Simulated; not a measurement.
# FeCrLi2S4, r2SCAN: a self-consistent calculation at fixed positions

Program: an electronic-structure code (development build), plane waves with its own PAW datasets. The cell is a known structure type with other elements put in, at an estimated volume. It was generated, and needn't be a real material.

## Input

Lengths are in Å, energies in eV and positions fractional. Keys for the starting density, mixing and convergence are left out.

```yaml
crystal:
  lattice:
    - [4.16137482, 4.2236922, 0.0]
    - [4.16137482, -4.2236922, 0.0]
    - [4.16774109, 0.0, -4.19255137]
  atoms:
    - { symbol: Fe, position: [0.0054, 0.9946, 0.5] }
    - { symbol: Cr, position: [0.25505, 0.74495, 0.0] }
    - { symbol: Li, position: [0.7966, 0.2034, 0.0] }
    - { symbol: Li, position: [0.5373, 0.4627, 0.5] }
    - { symbol: S, position: [0.6156, 0.8502, 0.9741] }
    - { symbol: S, position: [0.1498, 0.3844, 0.0259] }
    - { symbol: S, position: [0.3335, 0.0803, 0.5618] }
    - { symbol: S, position: [0.9197, 0.6665, 0.4382] }
kpoints:
  mp_grid: { grid: [4, 4, 4], shift: [0.0, 0.0, 0.5] }
magnetization:
  spin_polarized: true
scf:
  occupations: { method: fermi_dirac }
hamiltonian:
  pseudopotentials: { kind: paw }
  xc: r2scan
basis:
  ecutwfc: 500
```

## Result

- Free energy: -11909.2664 eV per cell, -1488.6583 eV per atom (its zero depends on the PAW datasets)
- Energy extrapolated to zero smearing: -11909.2276 eV per cell
- Valence electrons: 60
- k-points at the start of the run: 20
- Spin: collinear
- Total spin moment of the cell: about -2.0 μB

Electrons near each atom are the smooth valence density's integral over a sphere (radii in Å: Fe 1.40, Cr 1.40, Li 1.40, S 1.32). The spheres may overlap, only waves up to 11 Å⁻¹ are summed, and the values aren't ionic charges. The spin moments are the program's own, from other spheres that don't overlap.

| Atom | Electrons | Spin moment, μB |
|---|---|---|
| Fe 1 | 15.66 | -3.32 |
| Cr 2 | 14.09 | 1.88 |
| Li 3 | 2.58 | 0.00 |
| Li 4 | 2.84 | -0.01 |
| S 5 | 5.56 | -0.10 |
| S 6 | 5.56 | -0.10 |
| S 7 | 5.56 | -0.10 |
| S 8 | 5.56 | -0.10 |

Long-wave Fourier components of the smooth valence density, as its integral over the cell times exp(-iG·r), in electrons:

| h k l | d, Å | Re | Im |
|---|---|---|---|
| 0 1 1 | 4.843 | -12.2 | 11.9 |
| 1 0 1 | 4.843 | -12.2 | -11.9 |
| 0 1 0 | 4.838 | 12.7 | 11.8 |
| 1 0 0 | 4.838 | 12.7 | -11.8 |
| 1 -1 0 | 4.224 | 2.78 | -0.02 |
| 0 0 1 | 4.193 | -1.55 | 0.00 |
| 1 1 1 | 4.161 | -1.59 | 0.00 |
| 1 -1 1 | 2.975 | -23.0 | 13.2 |
| 1 -1 -1 | 2.975 | -23.0 | 13.2 |
| 0 2 1 | 2.964 | -24.1 | 6.84 |
| 2 0 1 | 2.964 | -24.1 | -6.84 |
| 1 1 2 | 2.956 | 14.5 | 0.00 |
| 1 1 0 | 2.951 | 14.5 | 0.00 |
| 1 -2 -1 | 2.542 | -9.14 | 5.96 |

This state isn't known to be the ground state.
